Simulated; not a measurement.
# Se2, PBE: a self-consistent calculation at fixed positions

Program: an electronic-structure code (development build), plane waves with its own PAW datasets. The system is an isolated atom, molecule or cluster in a periodic box.

## Input

Lengths are in Å, energies in eV and positions fractional. Keys for the starting density, mixing and convergence are left out.

```yaml
crystal:
  lattice:
    - [8.927283, 0.0, 0.0]
    - [0.0, 7.511012, 0.0]
    - [0.0, 0.0, 6.564711]
  atoms:
    - { symbol: Se, position: [0.055121, 0.69774, 0.162952] }
    - { symbol: Se, position: [0.255305, 0.454381, 0.2122] }
kpoints:
  mp_grid: { grid: [1, 1, 1], shift: [0.0, 0.0, 0.0] }
magnetization:
  spin_polarized: false
scf:
  occupations: { method: fermi_dirac }
  lower_state_search: "off"
hamiltonian:
  pseudopotentials: { kind: paw }
  xc: pbe
basis:
  ecutwfc: 420
```

## Result

- Free energy: -10935.7964 eV per cell, -5467.8982 eV per atom (its zero depends on the PAW datasets)
- Energy extrapolated to zero smearing: -10935.6582 eV per cell
- Valence electrons: 32
- k-points at the start of the run: 1
- Spin: not polarised

Electrons near each atom are the smooth valence density's integral over a sphere (radii in Å: Se 1.40). The spheres may overlap, only waves up to 11 Å⁻¹ are summed, and the values aren't ionic charges.

| Atom | Electrons |
|---|---|
| Se 1 | 14.58 |
| Se 2 | 14.58 |

Long-wave Fourier components of the smooth valence density, as its integral over the cell times exp(-iG·r), in electrons:

| h k l | d, Å | Re | Im |
|---|---|---|---|
| 1 0 0 | 8.927 | 13.8 | -20.3 |
| 0 1 0 | 7.511 | -19.1 | 9.88 |
| 0 0 1 | 6.565 | 10.9 | -26.5 |
| 1 1 0 | 5.747 | -3.27 | 27.7 |
| 1 -1 0 | 5.747 | -4.52 | 2.45 |
| 1 0 1 | 5.289 | -10.8 | -16.4 |
| 1 0 -1 | 5.289 | 24.1 | 4.96 |
| 0 1 1 | 4.943 | 1.90 | 22.1 |
| 0 1 -1 | 4.943 | -12.6 | -10.6 |
| 2 0 0 | 4.464 | -3.03 | -7.60 |
| 1 1 1 | 4.324 | 22.5 | 12.6 |
| 1 1 -1 | 4.324 | -23.8 | 6.70 |
| 1 -1 1 | 4.324 | 0.07 | 0.70 |
| 1 -1 -1 | 4.324 | -6.64 | -5.39 |

This state isn't known to be the ground state.
